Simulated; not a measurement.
# Sr2Cu6P5, PBE: a self-consistent calculation at fixed positions

Program: an electronic-structure code (development build), plane waves with its own PAW datasets. The cell is disordered. It was generated, and needn't be a real material.

## Input

Lengths are in Å, energies in eV and positions fractional. Keys for the starting density, mixing and convergence are left out.

```yaml
crystal:
  lattice:
    - [6.361435, -0.194658, 1.006024]
    - [-0.689344, 5.534509, 0.492492]
    - [0.247867, -0.159796, 6.452896]
  atoms:
    - { symbol: Sr, position: [0.724199, 0.630758, 0.499705] }
    - { symbol: Sr, position: [0.262448, 0.822194, 0.458022] }
    - { symbol: Cu, position: [0.677484, 0.810567, 0.986898] }
    - { symbol: Cu, position: [0.952593, 0.116522, 0.321348] }
    - { symbol: Cu, position: [0.34814, 0.534521, 0.823943] }
    - { symbol: Cu, position: [0.961152, 0.559616, 0.832394] }
    - { symbol: Cu, position: [0.830376, 0.161928, 0.708622] }
    - { symbol: Cu, position: [0.329291, 0.953499, 0.990043] }
    - { symbol: P, position: [0.307507, 0.327357, 0.426752] }
    - { symbol: P, position: [0.167163, 0.48581, 0.176346] }
    - { symbol: P, position: [0.983152, 0.779753, 0.124579] }
    - { symbol: P, position: [0.474188, 0.187221, 0.665063] }
    - { symbol: P, position: [0.562654, 0.318455, 0.013915] }
kpoints:
  mp_grid: { grid: [3, 3, 3], shift: [0.5, 0.0, 0.5] }
magnetization:
  spin_polarized: false
scf:
  occupations: { method: fermi_dirac }
  lower_state_search: "off"
hamiltonian:
  pseudopotentials: { kind: paw }
  xc: pbe
basis:
  ecutwfc: 420
```

## Result

- Free energy: -50615.3695 eV per cell, -3893.4900 eV per atom (its zero depends on the PAW datasets)
- Energy extrapolated to zero smearing: -50615.2728 eV per cell
- Valence electrons: 159
- k-points at the start of the run: 14
- Spin: not polarised

Electrons near each atom are the smooth valence density's integral over a sphere (radii in Å: Sr 1.40, Cu 1.40, P 1.39). The spheres may overlap, only waves up to 11 Å⁻¹ are summed, and the values aren't ionic charges.

| Atom | Electrons |
|---|---|
| Sr 1 | 8.25 |
| Sr 2 | 8.30 |
| Cu 3 | 18.51 |
| Cu 4 | 18.59 |
| Cu 5 | 18.74 |
| Cu 6 | 18.59 |
| Cu 7 | 18.50 |
| Cu 8 | 18.76 |
| P 9 | 4.80 |
| P 10 | 4.92 |
| P 11 | 4.96 |
| P 12 | 4.82 |
| P 13 | 4.36 |

Long-wave Fourier components of the smooth valence density, as its integral over the cell times exp(-iG·r), in electrons:

| h k l | d, Å | Re | Im |
|---|---|---|---|
| 0 0 1 | 6.312 | 26.9 | 27.9 |
| 1 0 0 | 6.247 | 11.3 | 4.95 |
| 0 1 0 | 5.524 | 5.36 | 10.5 |
| 1 0 1 | 4.979 | -23.0 | -14.8 |
| 1 -1 0 | 4.491 | -5.86 | 22.9 |
| 0 1 1 | 4.351 | -2.24 | 0.07 |
| 1 0 -1 | 4.045 | -10.5 | 0.38 |
| 0 1 -1 | 3.987 | 1.89 | 50.7 |
| 1 1 0 | 3.857 | 6.25 | -6.74 |
| 1 -1 1 | 3.798 | -12.0 | -24.1 |
| 1 1 1 | 3.607 | -44.1 | -2.46 |
| 1 -1 -1 | 3.535 | -2.42 | 16.1 |
| 0 0 2 | 3.156 | 0.81 | 31.6 |
| 2 0 0 | 3.123 | -11.5 | 41.1 |

This state isn't known to be the ground state.
